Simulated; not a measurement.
# Ni2Na4O4ZrS2, a composed functional +U: a self-consistent calculation at fixed positions

Program: an electronic-structure code (development build), plane waves with its own PAW datasets. The cell is a stack of two films. It was generated, and needn't be a real material.

## Input

Lengths are in Å, energies in eV and positions fractional. Keys for the starting density, mixing and convergence are left out.

```yaml
crystal:
  lattice:
    - [4.873475, -0.043124, 0.039872]
    - [0.412216, -3.504616, 0.081472]
    - [0.089376, -0.238326, 10.831023]
  atoms:
    - { symbol: Ni, position: [0.071024, 0.986656, 0.612254], spin: 2.0 }
    - { symbol: Ni, position: [0.586455, 0.695552, 0.28493], spin: -2.0 }
    - { symbol: Na, position: [0.543704, 0.226254, 0.069225] }
    - { symbol: Na, position: [0.124934, 0.42048, 0.354877] }
    - { symbol: Na, position: [0.062481, 0.995154, 0.179967] }
    - { symbol: Na, position: [0.603802, 0.622435, 0.504946] }
    - { symbol: O, position: [0.372498, 0.303531, 0.237455] }
    - { symbol: O, position: [0.315588, 0.363032, 0.547057] }
    - { symbol: O, position: [0.783895, 0.149603, 0.334493] }
    - { symbol: O, position: [0.915173, 0.567992, 0.023988] }
    - { symbol: Zr, position: [0.914539, 0.017932, 0.904944] }
    - { symbol: S, position: [0.414782, 0.939263, 0.738193] }
    - { symbol: S, position: [0.953666, 0.482602, 0.739827] }
kpoints:
  mp_grid: { grid: [4, 5, 2], shift: [0.0, 0.5, 0.5] }
magnetization:
  spin_polarized: true
scf:
  occupations: { method: fermi_dirac }
hamiltonian:
  pseudopotentials: { kind: paw }
  xc:
    exchange: { pbe: { weight: 1.0, kappa: 1.127, mu: 0.2559 } }
    correlation: { pbe: { weight: 1.0, beta: 0.0333 } }
  hubbard:
    projectors: all-electron-ortho-atomic
    sites: [{ species: Ni, l: d, u_eff: 2.08 }]
basis:
  ecutwfc: 420
```

## Result

- Free energy: -26065.8586 eV per cell, -2005.0660 eV per atom (its zero depends on the PAW datasets)
- Energy extrapolated to zero smearing: -26065.7824 eV per cell
- Valence electrons: 120
- k-points at the start of the run: 20
- Spin: collinear
- Total spin moment of the cell: about 1.0 μB

Electrons near each atom are the smooth valence density's integral over a sphere (radii in Å: Ni 1.38, Na 1.40, O 0.95, Zr 1.40, S 1.32). The spheres may overlap, only waves up to 11 Å⁻¹ are summed, and the values aren't ionic charges. The spin moments are the program's own, from other spheres that don't overlap.

| Atom | Electrons | Spin moment, μB |
|---|---|---|
| Ni 1 | 17.78 | 0.83 |
| Ni 2 | 17.70 | -0.44 |
| Na 3 | 8.64 | 0.00 |
| Na 4 | 9.38 | 0.00 |
| Na 5 | 8.63 | 0.00 |
| Na 6 | 8.94 | 0.00 |
| O 7 | 5.73 | 0.04 |
| O 8 | 5.60 | 0.16 |
| O 9 | 5.60 | 0.09 |
| O 10 | 5.68 | 0.00 |
| Zr 11 | 10.18 | 0.03 |
| S 12 | 5.22 | 0.02 |
| S 13 | 5.56 | 0.04 |

Long-wave Fourier components of the smooth valence density, as its integral over the cell times exp(-iG·r), in electrons:

| h k l | d, Å | Re | Im |
|---|---|---|---|
| 0 0 1 | 10.822 | -13.6 | -16.5 |
| 0 0 2 | 5.411 | -10.6 | -7.48 |
| 1 0 0 | 4.835 | 7.41 | 2.30 |
| 1 0 1 | 4.432 | 10.1 | 30.9 |
| 1 0 -1 | 4.396 | -4.12 | -9.49 |
| 1 0 2 | 3.625 | -9.88 | -3.36 |
| 0 0 3 | 3.607 | 15.6 | 23.5 |
| 1 0 -2 | 3.586 | 20.1 | 8.46 |
| 0 1 0 | 3.498 | 6.37 | -0.77 |
| 0 1 1 | 3.373 | 5.17 | 7.99 |
| 0 1 -1 | 3.287 | 5.42 | -20.2 |
| 1 1 0 | 3.019 | 8.61 | -9.79 |
| 0 1 2 | 2.999 | -8.41 | -21.8 |
| 1 1 1 | 2.943 | -4.50 | 21.8 |

This state isn't known to be the ground state.
